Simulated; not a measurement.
# Ta2Bi4Se8, a composed functional: a self-consistent calculation at fixed positions

Program: an electronic-structure code (development build), plane waves with its own PAW datasets. The cell is a known structure type with other elements put in, at an estimated volume. It was generated, and needn't be a real material.

## Input

Lengths are in Å, energies in eV and positions fractional. Keys for the starting density, mixing and convergence are left out.

```yaml
crystal:
  lattice:
    - [0.0, 4.12971, 0.0]
    - [7.206649, -2.064855, 0.0]
    - [-0.46684, 2.064855, -12.532907]
  atoms:
    - { symbol: Ta, position: [0.0, 0.0, 0.0] }
    - { symbol: Ta, position: [0.0, 0.5, 0.5] }
    - { symbol: Bi, position: [0.226, 0.0841, 0.6321] }
    - { symbol: Bi, position: [0.774, 0.9159, 0.3679] }
    - { symbol: Bi, position: [0.3499, 0.5619, 0.8621] }
    - { symbol: Bi, position: [0.6501, 0.4381, 0.1379] }
    - { symbol: Se, position: [0.6859, 0.307, 0.9352] }
    - { symbol: Se, position: [0.3141, 0.693, 0.0648] }
    - { symbol: Se, position: [0.9991, 0.8281, 0.8299] }
    - { symbol: Se, position: [0.0009, 0.1719, 0.1701] }
    - { symbol: Se, position: [0.6244, 0.8208, 0.572] }
    - { symbol: Se, position: [0.3756, 0.1792, 0.428] }
    - { symbol: Se, position: [0.8432, 0.3621, 0.6757] }
    - { symbol: Se, position: [0.1568, 0.6379, 0.3243] }
kpoints:
  mp_grid: { grid: [5, 3, 2], shift: [0.0, 0.0, 0.0] }
magnetization:
  spin_polarized: false
scf:
  occupations: { method: fermi_dirac, width: 0.0681 }
  lower_state_search: "off"
hamiltonian:
  pseudopotentials: { kind: paw }
  xc: { exchange: b88, correlation: none }
basis:
  ecutwfc: 420
```

## Result

- Free energy: -112379.8059 eV per cell, -8027.1290 eV per atom (its zero depends on the PAW datasets)
- Energy extrapolated to zero smearing: -112379.6916 eV per cell
- Valence electrons: 214
- k-points at the start of the run: 16
- Spin: not polarised

Electrons near each atom are the smooth valence density's integral over a sphere (radii in Å: Ta 1.40, Bi 1.40, Se 1.40). The spheres may overlap, only waves up to 11 Å⁻¹ are summed, and the values aren't ionic charges.

| Atom | Electrons |
|---|---|
| Ta 1 | 11.00 |
| Ta 2 | 10.97 |
| Bi 3 | 12.75 |
| Bi 4 | 12.75 |
| Bi 5 | 12.75 |
| Bi 6 | 12.75 |
| Se 7 | 15.02 |
| Se 8 | 15.02 |
| Se 9 | 15.18 |
| Se 10 | 15.18 |
| Se 11 | 15.02 |
| Se 12 | 15.02 |
| Se 13 | 15.14 |
| Se 14 | 15.14 |

Long-wave Fourier components of the smooth valence density, as its integral over the cell times exp(-iG·r), in electrons:

| h k l | d, Å | Re | Im |
|---|---|---|---|
| 0 0 1 | 12.533 | 0.78 | 0.00 |
| 0 1 0 | 7.202 | -4.48 | 0.00 |
| 0 1 -1 | 6.347 | -12.2 | 0.00 |
| 0 0 2 | 6.266 | 20.3 | 0.00 |
| 0 1 1 | 6.146 | -14.7 | 0.00 |
| 0 1 -2 | 4.817 | 24.7 | 0.00 |
| 0 1 2 | 4.643 | -12.6 | 0.00 |
| 0 0 3 | 4.178 | 1.81 | 0.00 |
| 1 0 0 | 3.927 | 19.5 | 0.00 |
| 1 -1 1 | 3.927 | 19.5 | 0.00 |
| 1 0 1 | 3.915 | -5.80 | 0.00 |
| 1 -1 0 | 3.915 | -5.80 | 0.00 |
| 0 1 -3 | 3.674 | 11.2 | 0.00 |
| 0 2 0 | 3.601 | -12.8 | 0.00 |

This state isn't known to be the ground state.
